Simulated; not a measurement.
# Sm2GaTaO6, PBE: a self-consistent calculation at fixed positions

Program: an electronic-structure code (development build), plane waves with its own PAW datasets. The cell is a known structure type with other elements put in, then strained and with its atoms displaced. It was generated, and needn't be a real material.

## Input

Lengths are in Å, energies in eV and positions fractional. Keys for the starting density, mixing and convergence are left out.

```yaml
crystal:
  lattice:
    - [0.11731, 5.558247, -0.074254]
    - [5.824271, 0.11731, 0.027354]
    - [2.951424, 2.890351, -3.775899]
  atoms:
    - { symbol: Sm, position: [0.744473, 0.254032, 0.497976] }
    - { symbol: Sm, position: [0.252333, 0.764858, 0.487453] }
    - { symbol: Ga, position: [0.016605, 0.994799, 0.989791] }
    - { symbol: Ta, position: [0.496255, 0.504722, 0.995592] }
    - { symbol: O, position: [0.254903, 0.249539, 0.49702] }
    - { symbol: O, position: [0.749368, 0.751917, 0.492237] }
    - { symbol: O, position: [0.230574, 0.263796, 0.997685] }
    - { symbol: O, position: [0.255799, 0.763775, 0.001744] }
    - { symbol: O, position: [0.761127, 0.724705, 0.011357] }
    - { symbol: O, position: [0.73915, 0.224982, 0.004018] }
kpoints:
  mp_grid: { grid: [4, 4, 5], shift: [0.5, 0.5, 0.5] }
magnetization:
  spin_polarized: false
scf:
  occupations: { method: fermi_dirac }
  lower_state_search: "off"
hamiltonian:
  pseudopotentials: { kind: paw }
  xc: pbe
basis:
  ecutwfc: 420
```

## Result

- Free energy: -33610.8630 eV per cell, -3361.0863 eV per atom (its zero depends on the PAW datasets)
- Energy extrapolated to zero smearing: -33610.2159 eV per cell
- Valence electrons: 94
- k-points at the start of the run: 40
- Spin: not polarised

Electrons near each atom are the smooth valence density's integral over a sphere (radii in Å: Sm 1.40, Ga 1.40, Ta 1.40, O 0.95). The spheres may overlap, only waves up to 11 Å⁻¹ are summed, and the values aren't ionic charges.

| Atom | Electrons |
|---|---|
| Sm 1 | 13.69 |
| Sm 2 | 13.69 |
| Ga 3 | 13.38 |
| Ta 4 | 12.15 |
| O 5 | 5.84 |
| O 6 | 5.82 |
| O 7 | 5.72 |
| O 8 | 5.80 |
| O 9 | 5.72 |
| O 10 | 5.72 |

Long-wave Fourier components of the smooth valence density, as its integral over the cell times exp(-iG·r), in electrons:

| h k l | d, Å | Re | Im |
|---|---|---|---|
| 0 1 0 | 4.623 | 2.32 | 0.54 |
| 0 1 1 | 4.575 | 1.85 | 1.03 |
| 1 0 1 | 4.524 | 2.65 | -0.87 |
| 1 0 0 | 4.406 | 1.20 | -1.25 |
| 1 1 1 | 4.104 | 6.91 | 0.35 |
| 1 -1 0 | 3.937 | 6.79 | -2.45 |
| 0 0 1 | 3.751 | 7.16 | -0.92 |
| 0 2 1 | 2.910 | 23.6 | -0.93 |
| 1 1 2 | 2.787 | 22.2 | 1.13 |
| 2 0 1 | 2.777 | 22.3 | 0.01 |
| 1 -1 1 | 2.753 | 21.6 | 1.49 |
| 1 1 0 | 2.751 | 21.8 | -1.39 |
| 1 -1 -1 | 2.680 | 21.1 | -0.66 |
| 1 2 2 | 2.478 | 6.28 | 0.77 |

This state isn't known to be the ground state.
